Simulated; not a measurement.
# F12Nd2Bi3Rh2, a composed functional +U: a self-consistent calculation at fixed positions

Program: an electronic-structure code (development build), plane waves with its own PAW datasets. The cell is a crystal's, with a point defect. It was generated, and needn't be a real material.

## Input

Lengths are in Å, energies in eV and positions fractional. Keys for the starting density, mixing and convergence are left out.

```yaml
crystal:
  lattice:
    - [-4.425763, -0.057229, 4.410088]
    - [4.440559, 0.050044, 4.424883]
    - [0.107273, 8.84259, -0.007184]
  atoms:
    - { symbol: F, position: [0.305292, 0.711551, 0.499035] }
    - { symbol: F, position: [0.811062, 0.212736, 0.015222] }
    - { symbol: F, position: [0.999524, 0.022165, 0.23498] }
    - { symbol: F, position: [0.485048, 0.480965, 0.73975] }
    - { symbol: F, position: [0.245834, 0.779538, 0.010344] }
    - { symbol: F, position: [0.721331, 0.255016, 0.506383] }
    - { symbol: F, position: [0.975379, 0.000822, 0.793532] }
    - { symbol: F, position: [0.513835, 0.485779, 0.27647] }
    - { symbol: F, position: [0.262261, 0.212399, 0.969058] }
    - { symbol: F, position: [0.736584, 0.741461, 0.516401] }
    - { symbol: F, position: [0.319366, 0.25501, 0.489946] }
    - { symbol: F, position: [0.767786, 0.769867, 0.997336] }
    - { symbol: Nd, position: [0.032563, 0.010575, 0.486108], spin: 3.0 }
    - { symbol: Nd, position: [0.485911, 0.491413, 0.991983], spin: 3.0 }
    - { symbol: Bi, position: [0.006258, 0.526457, 0.23339] }
    - { symbol: Bi, position: [0.010098, 0.486967, 0.74937] }
    - { symbol: Bi, position: [0.468936, 0.969167, 0.277047] }
    - { symbol: Rh, position: [0.009378, 0.968173, 0.002425], spin: 1.0 }
    - { symbol: Rh, position: [0.52226, 0.460426, 0.505432], spin: 1.0 }
kpoints:
  mp_grid: { grid: [3, 3, 2], shift: [0.5, 0.5, 0.0] }
magnetization:
  spin_polarized: true
scf:
  occupations: { method: methfessel_paxton, width: 0.0435 }
hamiltonian:
  pseudopotentials: { kind: paw }
  xc: { exchange: r2scan, correlation: pbesol }
  hubbard:
    projectors: all-electron-ortho-atomic
    sites: [{ species: Nd, l: f, u_eff: 5.32 }]
total_charge: 1
basis:
  ecutwfc: 500
```

## Result

- Free energy: -74580.7079 eV per cell, -3925.3004 eV per atom (its zero depends on the PAW datasets)
- Energy extrapolated to zero smearing: -74580.7079 eV per cell
- Valence electrons: 190
- k-points at the start of the run: 10
- Spin: collinear
- Total spin moment of the cell: about 8.0 μB

Electrons near each atom are the smooth valence density's integral over a sphere (radii in Å: F 0.96, Nd 1.40, Bi 1.40, Rh 1.40). The spheres may overlap, only waves up to 11 Å⁻¹ are summed, and the values aren't ionic charges. The spin moments are the program's own, from other spheres that don't overlap.

| Atom | Electrons | Spin moment, μB |
|---|---|---|
| F 1 | 6.72 | 0.01 |
| F 2 | 6.73 | 0.00 |
| F 3 | 6.76 | -0.01 |
| F 4 | 6.75 | 0.04 |
| F 5 | 6.80 | 0.00 |
| F 6 | 6.84 | 0.02 |
| F 7 | 6.77 | 0.03 |
| F 8 | 6.72 | -0.01 |
| F 9 | 6.72 | -0.01 |
| F 10 | 6.69 | -0.01 |
| F 11 | 6.85 | 0.03 |
| F 12 | 6.75 | -0.01 |
| Nd 13 | 11.21 | 2.91 |
| Nd 14 | 11.24 | 2.89 |
| Bi 15 | 12.66 | -0.91 |
| Bi 16 | 12.62 | 0.94 |
| Bi 17 | 12.58 | 0.58 |
| Rh 18 | 16.59 | 0.01 |
| Rh 19 | 16.76 | 0.06 |

Long-wave Fourier components of the smooth valence density, as its integral over the cell times exp(-iG·r), in electrons:

| h k l | d, Å | Re | Im |
|---|---|---|---|
| 0 0 1 | 8.841 | -0.06 | -12.8 |
| 0 1 0 | 6.268 | -9.74 | -0.84 |
| 1 0 0 | 6.247 | 8.82 | -4.28 |
| 0 1 1 | 5.152 | 20.1 | -6.83 |
| 1 0 -1 | 5.146 | 26.5 | -10.8 |
| 0 1 -1 | 5.075 | 10.8 | 20.1 |
| 1 0 1 | 5.059 | 22.4 | 6.12 |
| 1 -1 0 | 4.432 | 37.8 | -8.05 |
| 0 0 2 | 4.420 | 38.8 | 5.58 |
| 1 1 0 | 4.418 | 38.6 | 2.35 |
| 1 -1 -1 | 4.001 | 5.64 | -7.85 |
| 1 1 -1 | 3.954 | 5.70 | -4.84 |
| 1 1 1 | 3.949 | -3.46 | 7.34 |
| 1 -1 1 | 3.924 | -0.82 | 15.7 |

This state isn't known to be the ground state. An open f shell has many self-consistent states, and a run often ends in a higher one.
